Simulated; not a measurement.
# O16Ni4Mn7, r2SCAN: a self-consistent calculation at fixed positions

Program: an electronic-structure code (development build), plane waves with its own PAW datasets. The cell is a crystal's, with a point defect. It was generated, and needn't be a real material.

## Input

Lengths are in Å, energies in eV and positions fractional. Keys for the starting density, mixing and convergence are left out.

```yaml
crystal:
  lattice:
    - [-4.211713, 8.573807, 4.216914]
    - [3.986421, -0.075952, 4.143525]
    - [4.068928, 4.29474, -0.158459]
  atoms:
    - { symbol: O, position: [0.185387, 0.583521, 0.399217] }
    - { symbol: O, position: [0.684981, 0.119378, 0.360519] }
    - { symbol: O, position: [0.219055, 0.07827, 0.830872] }
    - { symbol: O, position: [0.69722, 0.595913, 0.832085] }
    - { symbol: O, position: [0.186332, 0.580674, 0.811959] }
    - { symbol: O, position: [0.675924, 0.034738, 0.863583] }
    - { symbol: O, position: [0.438527, 0.808213, 0.888478] }
    - { symbol: O, position: [0.920452, 0.27098, 0.883924] }
    - { symbol: O, position: [0.420471, 0.79952, 0.385707] }
    - { symbol: O, position: [0.90736, 0.286513, 0.419573] }
    - { symbol: O, position: [0.460193, 0.321162, 0.830745] }
    - { symbol: O, position: [0.919954, 0.810582, 0.884203] }
    - { symbol: O, position: [0.172259, 0.034272, 0.380964] }
    - { symbol: O, position: [0.676501, 0.531695, 0.403198] }
    - { symbol: O, position: [0.431219, 0.282663, 0.434926] }
    - { symbol: O, position: [0.954544, 0.802673, 0.413903] }
    - { symbol: Ni, position: [0.013967, 0.002596, 0.000235] }
    - { symbol: Ni, position: [0.507241, 0.540817, 0.952645] }
    - { symbol: Ni, position: [0.138387, 0.431556, 0.218752] }
    - { symbol: Ni, position: [0.636641, 0.841381, 0.268687] }
    - { symbol: Mn, position: [0.328941, 0.960845, 0.600118] }
    - { symbol: Mn, position: [0.81481, 0.435799, 0.621372] }
    - { symbol: Mn, position: [0.050801, 0.681684, 0.644759] }
    - { symbol: Mn, position: [0.570317, 0.175386, 0.596798] }
    - { symbol: Mn, position: [0.314519, 0.937802, 0.103504] }
    - { symbol: Mn, position: [0.814648, 0.452895, 0.059147] }
    - { symbol: Mn, position: [0.307486, 0.464871, 0.608847] }
kpoints:
  mp_grid: { grid: [2, 4, 4], shift: [0.5, 0.0, 0.0] }
magnetization:
  spin_polarized: false
scf:
  occupations: { method: fermi_dirac }
  lower_state_search: "off"
hamiltonian:
  pseudopotentials: { kind: paw }
  xc: r2scan
total_charge: -1
basis:
  ecutwfc: 500
```

## Result

- Free energy: -59778.0651 eV per cell, -2214.0024 eV per atom (its zero depends on the PAW datasets)
- Energy extrapolated to zero smearing: -59777.4622 eV per cell
- Valence electrons: 274
- k-points at the start of the run: 16
- Spin: not polarised

Electrons near each atom are the smooth valence density's integral over a sphere (radii in Å: O 0.95, Ni 1.38, Mn 1.40). The spheres may overlap, only waves up to 11 Å⁻¹ are summed, and the values aren't ionic charges.

| Atom | Electrons |
|---|---|
| O 1 | 5.76 |
| O 2 | 5.72 |
| O 3 | 5.74 |
| O 4 | 5.62 |
| O 5 | 5.77 |
| O 6 | 5.51 |
| O 7 | 5.84 |
| O 8 | 5.70 |
| O 9 | 5.71 |
| O 10 | 5.52 |
| O 11 | 5.67 |
| O 12 | 5.59 |
| O 13 | 5.58 |
| O 14 | 5.75 |
| O 15 | 5.75 |
| O 16 | 5.60 |
| Ni 17 | 17.91 |
| Ni 18 | 18.73 |
| Ni 19 | 17.61 |
| Ni 20 | 18.04 |
| Mn 21 | 15.33 |
| Mn 22 | 14.92 |
| Mn 23 | 15.31 |
| Mn 24 | 15.74 |
| Mn 25 | 14.75 |
| Mn 26 | 14.84 |
| Mn 27 | 15.46 |

Long-wave Fourier components of the smooth valence density, as its integral over the cell times exp(-iG·r), in electrons:

| h k l | d, Å | Re | Im |
|---|---|---|---|
| 1 0 0 | 9.805 | -7.46 | -10.7 |
| 1 0 1 | 5.214 | 13.5 | 3.41 |
| 0 1 0 | 5.074 | -14.8 | 7.66 |
| 0 0 1 | 4.969 | -2.28 | 11.3 |
| 2 0 0 | 4.902 | -0.35 | -4.46 |
| 0 1 1 | 4.878 | 13.2 | -3.23 |
| 1 -1 0 | 4.836 | -18.0 | -13.7 |
| 1 1 1 | 4.725 | 6.74 | -9.69 |
| 2 0 1 | 4.308 | -6.86 | 16.4 |
| 1 1 0 | 4.236 | 1.98 | -12.7 |
| 1 -1 -1 | 4.081 | 1.58 | 11.8 |
| 1 0 -1 | 3.922 | 6.63 | 12.3 |
| 2 -1 0 | 3.850 | 3.34 | -8.74 |
| 2 1 1 | 3.825 | -5.20 | 7.17 |

This state isn't known to be the ground state.
